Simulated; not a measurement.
# Si2Ag2Be, PBE: a self-consistent calculation at fixed positions

Program: an electronic-structure code (development build), plane waves with its own PAW datasets. The cell is a known structure type with other elements put in, at an estimated volume. It was generated, and needn't be a real material.

## Input

Lengths are in Å, energies in eV and positions fractional. Keys for the starting density, mixing and convergence are left out.

```yaml
crystal:
  lattice:
    - [0.0, 4.053043, 0.0]
    - [4.053043, 0.0, 0.0]
    - [2.026522, 2.026522, -4.848847]
  atoms:
    - { symbol: Si, position: [0.389, 0.389, 0.222] }
    - { symbol: Si, position: [0.611, 0.611, 0.778] }
    - { symbol: Ag, position: [0.75, 0.25, 0.5] }
    - { symbol: Ag, position: [0.25, 0.75, 0.5] }
    - { symbol: Be, position: [0.0, 0.0, 0.0] }
kpoints:
  mp_grid: { grid: [5, 5, 4], shift: [0.5, 0.5, 0.5] }
magnetization:
  spin_polarized: false
scf:
  occupations: { method: fermi_dirac }
  lower_state_search: "off"
hamiltonian:
  pseudopotentials: { kind: paw }
  xc: pbe
basis:
  ecutwfc: 420
```

## Result

- Free energy: -16541.7409 eV per cell, -3308.3482 eV per atom (its zero depends on the PAW datasets)
- Energy extrapolated to zero smearing: -16541.7138 eV per cell
- Valence electrons: 48
- k-points at the start of the run: 30
- Spin: not polarised

Electrons near each atom are the smooth valence density's integral over a sphere (radii in Å: Si 1.40, Ag 1.40, Be 1.31). The spheres may overlap, only waves up to 11 Å⁻¹ are summed, and the values aren't ionic charges.

| Atom | Electrons |
|---|---|
| Si 1 | 3.78 |
| Si 2 | 3.78 |
| Ag 3 | 18.46 |
| Ag 4 | 18.46 |
| Be 5 | 1.16 |

Long-wave Fourier components of the smooth valence density, as its integral over the cell times exp(-iG·r), in electrons:

| h k l | d, Å | Re | Im |
|---|---|---|---|
| 0 0 1 | 4.849 | -29.9 | 0.00 |
| 0 1 0 | 3.740 | -1.97 | 0.00 |
| 1 0 0 | 3.740 | -1.97 | 0.00 |
| 0 1 1 | 3.740 | -1.97 | 0.00 |
| 1 0 1 | 3.740 | -1.97 | 0.00 |
| 1 1 1 | 2.866 | -22.1 | 0.00 |
| 1 -1 0 | 2.866 | -22.1 | 0.00 |
| 0 1 2 | 2.527 | 0.64 | 0.00 |
| 0 1 -1 | 2.527 | 0.64 | 0.00 |
| 1 0 2 | 2.527 | 0.64 | 0.00 |
| 1 0 -1 | 2.527 | 0.64 | 0.00 |
| 1 1 0 | 2.467 | 21.6 | 0.00 |
| 1 1 2 | 2.467 | 21.6 | 0.00 |
| 1 -1 1 | 2.467 | 21.6 | 0.00 |

This state isn't known to be the ground state.
